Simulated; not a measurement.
# Pt3Se4Cs2, PBE: a self-consistent calculation at fixed positions

Program: an electronic-structure code (development build), plane waves with its own PAW datasets. The cell is a known structure type with other elements put in, at an estimated volume. It was generated, and needn't be a real material.

## Input

Lengths are in Å, energies in eV and positions fractional. Keys for the starting density, mixing and convergence are left out.

```yaml
crystal:
  lattice:
    - [-5.591036, 0.0, 3.289753]
    - [5.591036, 0.0, 3.289753]
    - [0.0, 7.001666, 3.289753]
  atoms:
    - { symbol: Pt, position: [0.0, 0.0, 0.0] }
    - { symbol: Se, position: [0.719, 0.049, 0.232] }
    - { symbol: Se, position: [0.281, 0.951, 0.768] }
    - { symbol: Se, position: [0.951, 0.281, 0.768] }
    - { symbol: Se, position: [0.049, 0.719, 0.232] }
    - { symbol: Pt, position: [0.0, 0.5, 0.0] }
    - { symbol: Pt, position: [0.5, 0.0, 0.0] }
    - { symbol: Cs, position: [0.658, 0.658, 0.684] }
    - { symbol: Cs, position: [0.342, 0.342, 0.316] }
kpoints:
  mp_grid: { grid: [4, 4, 3], shift: [0.0, 0.0, 0.5] }
magnetization:
  spin_polarized: false
scf:
  occupations: { method: fermi_dirac }
  lower_state_search: "off"
hamiltonian:
  pseudopotentials: { kind: paw }
  xc: pbe
basis:
  ecutwfc: 420
```

## Result

- Free energy: -70793.1532 eV per cell, -7865.9059 eV per atom (its zero depends on the PAW datasets)
- Energy extrapolated to zero smearing: -70793.1522 eV per cell
- Valence electrons: 136
- k-points at the start of the run: 17
- Spin: not polarised

Electrons near each atom are the smooth valence density's integral over a sphere (radii in Å: Pt 1.40, Se 1.40, Cs 1.40). The spheres may overlap, only waves up to 11 Å⁻¹ are summed, and the values aren't ionic charges.

| Atom | Electrons |
|---|---|
| Pt 1 | 17.14 |
| Se 2 | 15.19 |
| Se 3 | 15.19 |
| Se 4 | 15.19 |
| Se 5 | 15.19 |
| Pt 6 | 17.04 |
| Pt 7 | 17.04 |
| Cs 8 | 6.71 |
| Cs 9 | 6.71 |

Long-wave Fourier components of the smooth valence density, as its integral over the cell times exp(-iG·r), in electrons:

| h k l | d, Å | Re | Im |
|---|---|---|---|
| 0 0 1 | 7.002 | 49.9 | 0.00 |
| 1 -1 0 | 5.591 | -30.1 | 0.00 |
| 0 1 0 | 5.256 | 29.6 | 0.00 |
| 0 1 1 | 5.256 | 29.6 | 0.00 |
| 1 0 0 | 5.256 | 29.6 | 0.00 |
| 1 0 1 | 5.256 | 29.6 | 0.00 |
| 1 -1 1 | 4.369 | -20.8 | 0.00 |
| 1 -1 -1 | 4.369 | -20.8 | 0.00 |
| 0 1 2 | 3.604 | 6.31 | 0.00 |
| 0 1 -1 | 3.604 | 6.31 | 0.00 |
| 1 0 2 | 3.604 | 6.31 | 0.00 |
| 1 0 -1 | 3.604 | 6.31 | 0.00 |
| 0 0 2 | 3.501 | -14.6 | 0.00 |
| 1 1 1 | 3.290 | 41.2 | 0.00 |

This state isn't known to be the ground state.
